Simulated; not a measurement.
# La2Co4, PBE: a self-consistent calculation at fixed positions

Program: an electronic-structure code (development build), plane waves with its own PAW datasets. The cell is a known structure type with other elements put in, then strained and with its atoms displaced. It was generated, and needn't be a real material.

## Input

Lengths are in Å, energies in eV and positions fractional. Keys for the starting density, mixing and convergence are left out.

```yaml
crystal:
  lattice:
    - [-0.00308, 4.164063, 4.134214]
    - [4.161484, -0.004675, 4.135809]
    - [4.152447, 4.156621, 0.004362]
  atoms:
    - { symbol: La, position: [0.104478, 0.141236, 0.14978] }
    - { symbol: La, position: [0.867038, 0.871589, 0.850345] }
    - { symbol: Co, position: [0.48876, 0.503077, 0.510469] }
    - { symbol: Co, position: [0.99168, 0.526657, 0.505648] }
    - { symbol: Co, position: [0.507205, 0.518023, 0.975245] }
    - { symbol: Co, position: [0.509178, 0.006333, 0.48632] }
kpoints:
  mp_grid: { grid: [4, 4, 4], shift: [0.5, 0.5, 0.5] }
magnetization:
  spin_polarized: false
scf:
  occupations: { method: fermi_dirac }
  lower_state_search: "off"
hamiltonian:
  pseudopotentials: { kind: paw }
  xc: pbe
basis:
  ecutwfc: 420
```

## Result

- Free energy: -33001.0338 eV per cell, -5500.1723 eV per atom (its zero depends on the PAW datasets)
- Energy extrapolated to zero smearing: -33000.7874 eV per cell
- Valence electrons: 90
- k-points at the start of the run: 32
- Spin: not polarised

Electrons near each atom are the smooth valence density's integral over a sphere (radii in Å: La 1.40, Co 1.39). The spheres may overlap, only waves up to 11 Å⁻¹ are summed, and the values aren't ionic charges.

| Atom | Electrons |
|---|---|
| La 1 | 8.13 |
| La 2 | 8.17 |
| Co 3 | 16.12 |
| Co 4 | 16.13 |
| Co 5 | 16.11 |
| Co 6 | 16.11 |

Long-wave Fourier components of the smooth valence density, as its integral over the cell times exp(-iG·r), in electrons:

| h k l | d, Å | Re | Im |
|---|---|---|---|
| 0 1 0 | 4.799 | -20.4 | 3.53 |
| 1 0 0 | 4.797 | -19.6 | 2.21 |
| 1 1 1 | 4.792 | 18.3 | -2.85 |
| 0 0 1 | 4.785 | -21.8 | 2.56 |
| 1 0 1 | 4.163 | -1.35 | -1.47 |
| 0 1 1 | 4.159 | -3.00 | -5.32 |
| 1 1 0 | 4.133 | -0.31 | 1.53 |
| 1 -1 0 | 2.946 | 7.73 | 0.45 |
| 1 1 2 | 2.938 | -7.06 | 1.94 |
| 2 1 1 | 2.934 | -7.45 | -0.12 |
| 1 2 1 | 2.933 | -6.65 | 4.22 |
| 0 1 -1 | 2.932 | 7.91 | 3.52 |
| 1 0 -1 | 2.929 | 7.40 | 1.97 |
| 2 0 1 | 2.510 | -26.8 | -1.32 |

This state isn't known to be the ground state.
